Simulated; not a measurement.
# In2W2, PBE: a self-consistent calculation at fixed positions

Program: an electronic-structure code (development build), plane waves with its own PAW datasets. The cell is a known structure type with other elements put in, at an estimated volume. It was generated, and needn't be a real material.

## Input

Lengths are in Å, energies in eV and positions fractional. Keys for the starting density, mixing and convergence are left out.

```yaml
crystal:
  lattice:
    - [3.82365596, 0.0, 0.0]
    - [-1.91182798, 3.31138519, 0.0]
    - [0.0, 0.0, 6.16135611]
  atoms:
    - { symbol: In, position: [0.3333, 0.6667, 0.0] }
    - { symbol: In, position: [0.6666, 0.3333, 0.5] }
    - { symbol: W, position: [0.3333, 0.6667, 0.375] }
    - { symbol: W, position: [0.6666, 0.3333, 0.875] }
kpoints:
  mp_grid: { grid: [5, 5, 3], shift: [0.0, 0.0, 0.0] }
magnetization:
  spin_polarized: true
  magnetic_field: -41.74
scf:
  occupations: { method: fermi_dirac, width: 0.144 }
hamiltonian:
  pseudopotentials: { kind: paw }
  xc: pbe
basis:
  ecutwfc: 420
```

## Result

- Free energy: -31948.7260 eV per cell, -7987.1815 eV per atom (its zero depends on the PAW datasets)
- Energy extrapolated to zero smearing: -31948.5459 eV per cell
- Valence electrons: 54
- k-points at the start of the run: 18
- Spin: collinear
- Total spin moment of the cell: about -0.1 μB

Electrons near each atom are the smooth valence density's integral over a sphere (radii in Å: In 1.40, W 1.40). The spheres may overlap, only waves up to 11 Å⁻¹ are summed, and the values aren't ionic charges. The spin moments are the program's own, from other spheres that don't overlap.

| Atom | Electrons | Spin moment, μB |
|---|---|---|
| In 1 | 12.68 | 0.00 |
| In 2 | 12.68 | 0.00 |
| W 3 | 12.95 | -0.02 |
| W 4 | 12.95 | -0.02 |

Long-wave Fourier components of the smooth valence density, as its integral over the cell times exp(-iG·r), in electrons:

| h k l | d, Å | Re | Im |
|---|---|---|---|
| 0 1 0 | 3.311 | -16.3 | 0.00 |
| 1 0 0 | 3.311 | -16.3 | -0.01 |
| 1 -1 0 | 3.311 | -16.3 | -0.01 |
| 0 0 2 | 3.081 | 15.4 | 15.1 |
| 0 1 1 | 2.917 | 8.70 | 4.03 |
| 0 1 -1 | 2.917 | -8.70 | 4.03 |
| 1 0 1 | 2.917 | -8.70 | -4.03 |
| 1 0 -1 | 2.917 | 8.70 | -4.02 |
| 1 -1 1 | 2.917 | 8.70 | 4.03 |
| 1 -1 -1 | 2.917 | -8.70 | 4.02 |
| 0 1 2 | 2.256 | -5.52 | -4.96 |
| 0 1 -2 | 2.256 | -5.52 | 4.96 |
| 1 0 2 | 2.256 | -5.52 | -4.96 |
| 1 0 -2 | 2.256 | -5.52 | 4.96 |

This state isn't known to be the ground state.
